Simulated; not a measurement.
# Tm2O2Br2, a composed functional: a self-consistent calculation at fixed positions

Program: an electronic-structure code (development build), plane waves with its own PAW datasets. The cell is a known structure type with other elements put in, at an estimated volume. It was generated, and needn't be a real material.

## Input

Lengths are in Å, energies in eV and positions fractional. Keys for the starting density, mixing and convergence are left out.

```yaml
crystal:
  lattice:
    - [3.912163, 0.0, 0.0]
    - [0.0, 3.912163, 0.0]
    - [0.0, 0.0, 7.182448]
  atoms:
    - { symbol: Tm, position: [0.25, 0.25, 0.15763], spin: 2.0 }
    - { symbol: Tm, position: [0.75, 0.75, 0.84237], spin: 2.0 }
    - { symbol: O, position: [0.75, 0.25, 0.0], spin: 0.0 }
    - { symbol: O, position: [0.25, 0.75, 0.0], spin: 0.0 }
    - { symbol: Br, position: [0.25, 0.25, 0.64087], spin: 0.0 }
    - { symbol: Br, position: [0.75, 0.75, 0.35913], spin: 0.0 }
kpoints:
  mp_grid: { grid: [3, 3, 2], shift: [0, 0, 0] }
magnetization:
  spin_polarized: true
scf:
  occupations: { method: gaussian, width: 0.0772 }
hamiltonian:
  pseudopotentials: { kind: paw }
  xc: { preset: r2scan0, exx: 0.158 }
basis:
  ecutwfc: 500
```

## Result

The hybrid ran on the mesh above. Its free energy and density were then corrected to a 5×5×3 mesh, by adding the change that an r2SCAN run showed between the two meshes.

- Free energy: -32574.7557 eV per cell, -5429.1259 eV per atom (its zero depends on the PAW datasets)
- Valence electrons: 72
- Spin: collinear
- Total spin moment of the cell: about 4.0 μB

Electrons near each atom are the smooth valence density's integral over a sphere (radii in Å: Tm 1.40, O 0.95, Br 1.40). The spheres may overlap, only waves up to 11 Å⁻¹ are summed, and the values aren't ionic charges. The spin moments are the program's own, from other spheres that don't overlap.

| Atom | Electrons | Spin moment, μB |
|---|---|---|
| Tm 1 | 20.70 | 1.98 |
| Tm 2 | 20.70 | 1.98 |
| O 3 | 5.79 | 0.01 |
| O 4 | 5.79 | 0.01 |
| Br 5 | 6.20 | 0.00 |
| Br 6 | 6.20 | 0.00 |

Long-wave Fourier components of the smooth valence density, as its integral over the cell times exp(-iG·r), in electrons:

| h k l | d, Å | Re | Im |
|---|---|---|---|
| 0 0 1 | 7.182 | 27.0 | 0.00 |
| 0 0 2 | 3.591 | -4.90 | 0.00 |
| 0 1 1 | 3.436 | -22.3 | -0.01 |
| 0 1 -1 | 3.436 | 22.3 | 0.01 |
| 1 0 1 | 3.436 | -22.3 | 0.00 |
| 1 0 -1 | 3.436 | 22.3 | 0.00 |
| 1 1 0 | 2.766 | -25.8 | 0.00 |
| 1 -1 0 | 2.766 | 25.8 | 0.00 |
| 0 1 2 | 2.646 | -30.8 | 0.01 |
| 0 1 -2 | 2.646 | 30.8 | -0.01 |
| 1 0 2 | 2.646 | -30.8 | 0.00 |
| 1 0 -2 | 2.646 | 30.8 | 0.00 |
| 1 1 1 | 2.582 | -4.68 | 0.01 |
| 1 1 -1 | 2.582 | -4.68 | 0.01 |

This state isn't known to be the ground state. A hybrid can settle in a wrong state on a partly filled d or f shell, so these values are doubtful.
